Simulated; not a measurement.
# Nd4Au2P4O2, a composed functional: a self-consistent calculation at fixed positions

Program: an electronic-structure code (development build), plane waves with its own PAW datasets. The cell is a known structure type with other elements put in, at an estimated volume. It was generated, and needn't be a real material.

## Input

Lengths are in Å, energies in eV and positions fractional. Keys for the starting density, mixing and convergence are left out.

```yaml
crystal:
  lattice:
    - [0.0, 4.27181335, 0.0]
    - [7.59644588, -2.13590718, 0.0]
    - [-1.02967303, 2.13590718, -7.58623042]
  atoms:
    - { symbol: Nd, position: [0.13209, 0.95247, 0.68829] }
    - { symbol: Nd, position: [0.86791, 0.04753, 0.31171] }
    - { symbol: Nd, position: [0.17322, 0.61468, 0.26824] }
    - { symbol: Nd, position: [0.82678, 0.38532, 0.73176] }
    - { symbol: Au, position: [0.4117, 0.69816, 0.87476] }
    - { symbol: Au, position: [0.5883, 0.30184, 0.12524] }
    - { symbol: P, position: [0.1487, 0.2689, 0.9715] }
    - { symbol: P, position: [0.8513, 0.7311, 0.0285] }
    - { symbol: P, position: [0.5495, 0.646, 0.547] }
    - { symbol: P, position: [0.4505, 0.354, 0.453] }
    - { symbol: O, position: [0.277, 0.9241, 0.3701] }
    - { symbol: O, position: [0.723, 0.0759, 0.6299] }
kpoints:
  mp_grid: { grid: [5, 3, 3], shift: [0.5, 0.5, 0.5] }
magnetization:
  spin_polarized: false
scf:
  occupations: { method: fermi_dirac, width: 0.0129 }
  lower_state_search: "off"
hamiltonian:
  pseudopotentials: { kind: paw }
  xc:
    exchange: { pbe: { weight: 1.0, kappa: 0.544, mu: 0.167 } }
    correlation: lyp
basis:
  ecutwfc: 420
```

## Result

- Free energy: -59244.6835 eV per cell, -4937.0570 eV per atom (its zero depends on the PAW datasets)
- Energy extrapolated to zero smearing: -59244.6531 eV per cell
- Valence electrons: 126
- k-points at the start of the run: 23
- Spin: not polarised

Electrons near each atom are the smooth valence density's integral over a sphere (radii in Å: Nd 1.40, Au 1.40, P 1.39, O 0.95). The spheres may overlap, only waves up to 11 Å⁻¹ are summed, and the values aren't ionic charges.

| Atom | Electrons |
|---|---|
| Nd 1 | 11.49 |
| Nd 2 | 11.49 |
| Nd 3 | 11.53 |
| Nd 4 | 11.53 |
| Au 5 | 18.03 |
| Au 6 | 18.03 |
| P 7 | 4.64 |
| P 8 | 4.64 |
| P 9 | 4.65 |
| P 10 | 4.65 |
| O 11 | 5.64 |
| O 12 | 5.64 |

Long-wave Fourier components of the smooth valence density, as its integral over the cell times exp(-iG·r), in electrons:

| h k l | d, Å | Re | Im |
|---|---|---|---|
| 0 0 1 | 7.586 | 5.15 | 0.00 |
| 0 1 0 | 7.527 | -2.22 | 0.00 |
| 0 1 -1 | 5.744 | -6.45 | 0.00 |
| 0 1 1 | 5.017 | -26.1 | 0.00 |
| 1 0 0 | 4.004 | -8.02 | 0.00 |
| 1 -1 1 | 4.004 | -8.02 | 0.00 |
| 1 -1 0 | 3.930 | -12.6 | 0.00 |
| 1 0 1 | 3.930 | -12.6 | 0.00 |
| 0 0 2 | 3.793 | -19.4 | 0.00 |
| 0 2 0 | 3.764 | -6.78 | 0.00 |
| 0 1 -2 | 3.587 | 22.3 | 0.00 |
| 0 2 -1 | 3.568 | -22.1 | 0.00 |
| 1 0 -1 | 3.248 | -12.1 | 0.00 |
| 1 -1 2 | 3.248 | -12.1 | 0.00 |

A later search on this cell and these settings reached a state 1.6 meV per atom lower, so the state above isn't the ground state.
